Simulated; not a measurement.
# CrCl3Cs, PBE: a self-consistent calculation at fixed positions

Program: an electronic-structure code (development build), plane waves with its own PAW datasets. The cell is a known structure type with other elements put in, at an estimated volume. It was generated, and needn't be a real material.

## Input

Lengths are in Å, energies in eV and positions fractional. Keys for the starting density, mixing and convergence are left out.

```yaml
crystal:
  lattice:
    - [5.06109513, 0.0, 0.0]
    - [0.0, 5.06109513, 0.0]
    - [0.0, 0.0, 5.06109513]
  atoms:
    - { symbol: Cr, position: [0.0, 0.0, 0.0], spin: 4.0 }
    - { symbol: Cl, position: [0.5, 0.0, 0.0] }
    - { symbol: Cl, position: [0.0, 0.5, 0.0] }
    - { symbol: Cl, position: [0.0, 0.0, 0.5] }
    - { symbol: Cs, position: [0.5, 0.5, 0.5] }
kpoints:
  mp_grid: { grid: [4, 4, 4], shift: [0.0, 0.0, 0.0] }
magnetization:
  spin_polarized: true
scf:
  occupations: { method: fermi_dirac, width: 0.039 }
hamiltonian:
  pseudopotentials: { kind: paw }
  xc: pbe
basis:
  ecutwfc: 420
```

## Result

- Free energy: -12293.9691 eV per cell, -2458.7938 eV per atom (its zero depends on the PAW datasets)
- Energy extrapolated to zero smearing: -12293.9612 eV per cell
- Valence electrons: 44
- k-points at the start of the run: 10
- Spin: collinear
- Total spin moment of the cell: about 4.0 μB

Electrons near each atom are the smooth valence density's integral over a sphere (radii in Å: Cr 1.40, Cl 1.28, Cs 1.40). The spheres may overlap, only waves up to 11 Å⁻¹ are summed, and the values aren't ionic charges. The spin moments are the program's own, from other spheres that don't overlap.

| Atom | Electrons | Spin moment, μB |
|---|---|---|
| Cr 1 | 12.91 | 3.52 |
| Cl 2 | 6.25 | 0.01 |
| Cl 3 | 6.25 | 0.01 |
| Cl 4 | 6.25 | 0.01 |
| Cs 5 | 6.70 | 0.00 |

Long-wave Fourier components of the smooth valence density, as its integral over the cell times exp(-iG·r), in electrons:

| h k l | d, Å | Re | Im |
|---|---|---|---|
| 0 0 1 | 5.061 | 11.4 | 0.00 |
| 0 1 0 | 5.061 | 11.4 | 0.00 |
| 1 0 0 | 5.061 | 11.4 | 0.00 |
| 0 1 1 | 3.579 | 9.94 | 0.00 |
| 0 1 -1 | 3.579 | 9.94 | 0.00 |
| 1 0 1 | 3.579 | 9.94 | 0.00 |
| 1 0 -1 | 3.579 | 9.94 | 0.00 |
| 1 1 0 | 3.579 | 9.94 | 0.00 |
| 1 -1 0 | 3.579 | 9.94 | 0.00 |
| 1 1 1 | 2.922 | -3.81 | 0.00 |
| 1 1 -1 | 2.922 | -3.81 | 0.00 |
| 1 -1 1 | 2.922 | -3.81 | 0.00 |
| 1 -1 -1 | 2.922 | -3.81 | 0.00 |
| 0 0 2 | 2.530 | 18.1 | 0.00 |

This state isn't known to be the ground state.
